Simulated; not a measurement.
# B2N2, a composed functional: a self-consistent calculation at fixed positions

Program: an electronic-structure code (development build), plane waves with its own PAW datasets. The cell matches entry 9008997 of the Crystallography Open Database, at 1.013 times its volume per atom.

## Input

Lengths are in Å, energies in eV and positions fractional. Keys for the starting density, mixing and convergence are left out.

```yaml
crystal:
  lattice:
    - [1.257325, 2.17776, 0.0]
    - [-2.514659, 0.0, 0.0]
    - [0.0, 0.0, 6.689583]
  atoms:
    - { symbol: B, position: [0.66667, 0.33334, 0.25] }
    - { symbol: B, position: [0.33333, 0.66667, 0.75] }
    - { symbol: "N", position: [0.66667, 0.33334, 0.75] }
    - { symbol: "N", position: [0.33333, 0.66667, 0.25] }
kpoints:
  mp_grid: { grid: [8, 8, 3], shift: [0.0, 0.0, 0.5] }
magnetization:
  spin_polarized: false
scf:
  occupations: { method: fermi_dirac }
  lower_state_search: "off"
hamiltonian:
  pseudopotentials: { kind: paw }
  xc:
    exchange: { pbe: { weight: 1.0, kappa: 0.676, mu: 0.1909 } }
    correlation: lda
basis:
  ecutwfc: 420
```

## Result

- Free energy: -1098.7980 eV per cell, -274.6995 eV per atom (its zero depends on the PAW datasets)
- Energy extrapolated to zero smearing: -1098.7980 eV per cell
- Valence electrons: 16
- k-points at the start of the run: 20
- Spin: not polarised

Electrons near each atom are the smooth valence density's integral over a sphere (radii in Å: B 1.15, N 1.02). The spheres may overlap, only waves up to 11 Å⁻¹ are summed, and the values aren't ionic charges.

| Atom | Electrons |
|---|---|
| B 1 | 4.45 |
| B 2 | 4.45 |
| N 3 | 5.54 |
| N 4 | 5.54 |

Long-wave Fourier components of the smooth valence density, as its integral over the cell times exp(-iG·r), in electrons:

| h k l | d, Å | Re | Im |
|---|---|---|---|
| 0 0 2 | 3.345 | -10.5 | 0.00 |
| 0 1 0 | 2.178 | -3.19 | 0.00 |
| 1 0 0 | 2.178 | -3.19 | 0.00 |
| 1 -1 0 | 2.178 | -3.19 | 0.00 |
| 0 1 1 | 2.071 | 3.06 | 0.00 |
| 0 1 -1 | 2.071 | -3.06 | 0.00 |
| 1 0 1 | 2.071 | -3.06 | 0.00 |
| 1 0 -1 | 2.071 | 3.06 | 0.00 |
| 1 -1 1 | 2.071 | 3.06 | 0.00 |
| 1 -1 -1 | 2.071 | -3.06 | 0.00 |
| 0 1 2 | 1.825 | 2.27 | 0.00 |
| 0 1 -2 | 1.825 | 2.27 | 0.00 |
| 1 0 2 | 1.825 | 2.27 | 0.00 |
| 1 0 -2 | 1.825 | 2.27 | 0.00 |

This state isn't known to be the ground state.
